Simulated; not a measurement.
# Pd2Ga4Tm2, PBE: a self-consistent calculation at fixed positions

Program: an electronic-structure code (development build), plane waves with its own PAW datasets. The cell is strained, with displaced atoms. It was generated, and needn't be a real material.

## Input

Lengths are in Å, energies in eV and positions fractional. Keys for the starting density, mixing and convergence are left out.

```yaml
crystal:
  lattice:
    - [4.402426, -0.005162, -0.001931]
    - [2.207129, -5.051851, 0.002633]
    - [0.002916, 0.004742, -6.641371]
  atoms:
    - { symbol: Pd, position: [0.788525, 0.39631, 0.751189], spin: 1.0 }
    - { symbol: Pd, position: [0.226212, 0.588787, 0.241723], spin: 1.0 }
    - { symbol: Ga, position: [0.36583, 0.254645, 0.940197] }
    - { symbol: Ga, position: [0.609414, 0.742365, 0.432677] }
    - { symbol: Ga, position: [0.621243, 0.740171, 0.062249] }
    - { symbol: Ga, position: [0.38167, 0.241285, 0.560501] }
    - { symbol: Tm, position: [0.090966, 0.823076, 0.752785], spin: 2.0 }
    - { symbol: Tm, position: [0.914606, 0.172338, 0.249391], spin: 2.0 }
kpoints:
  mp_grid: { grid: [5, 4, 3], shift: [0.5, 0.5, 0.5] }
magnetization:
  spin_polarized: true
scf:
  occupations: { method: methfessel_paxton, width: 0.1142 }
hamiltonian:
  pseudopotentials: { kind: paw }
  xc: pbe
basis:
  ecutwfc: 420
```

## Result

- Free energy: -54906.4070 eV per cell, -6863.3009 eV per atom (its zero depends on the PAW datasets)
- Energy extrapolated to zero smearing: -54906.4013 eV per cell
- Valence electrons: 134
- k-points at the start of the run: 30
- Spin: collinear
- Total spin moment of the cell: about 3.0 μB

Electrons near each atom are the smooth valence density's integral over a sphere (radii in Å: Pd 1.40, Ga 1.40, Tm 1.40). The spheres may overlap, only waves up to 11 Å⁻¹ are summed, and the values aren't ionic charges. The spin moments are the program's own, from other spheres that don't overlap.

| Atom | Electrons | Spin moment, μB |
|---|---|---|
| Pd 1 | 17.43 | 0.01 |
| Pd 2 | 17.47 | 0.01 |
| Ga 3 | 12.18 | 0.01 |
| Ga 4 | 12.19 | 0.00 |
| Ga 5 | 12.21 | 0.00 |
| Ga 6 | 12.16 | 0.01 |
| Tm 7 | 20.85 | 1.41 |
| Tm 8 | 20.85 | 1.41 |

Long-wave Fourier components of the smooth valence density, as its integral over the cell times exp(-iG·r), in electrons:

| h k l | d, Å | Re | Im |
|---|---|---|---|
| 0 0 1 | 6.641 | 1.59 | -0.62 |
| 0 1 0 | 5.049 | -8.26 | -0.94 |
| 1 1 0 | 4.039 | 14.2 | -2.01 |
| 1 0 0 | 4.032 | 6.03 | -1.83 |
| 0 1 -1 | 4.022 | -1.04 | -0.17 |
| 0 1 1 | 4.017 | -1.92 | 1.46 |
| 1 1 1 | 3.451 | -4.91 | 0.46 |
| 1 1 -1 | 3.451 | 4.91 | 1.14 |
| 1 0 1 | 3.449 | 4.21 | 0.84 |
| 1 0 -1 | 3.445 | -1.39 | -2.37 |
| 0 0 2 | 3.321 | -31.2 | -0.30 |
| 0 1 -2 | 2.776 | 4.01 | -0.62 |
| 0 1 2 | 2.773 | 3.38 | 0.53 |
| 1 2 0 | 2.677 | 5.53 | 1.73 |

A later search on this cell and these settings reached a state 1.2 meV per atom lower, so the state above isn't the ground state. An open f shell has many self-consistent states, and a run often ends in a higher one.
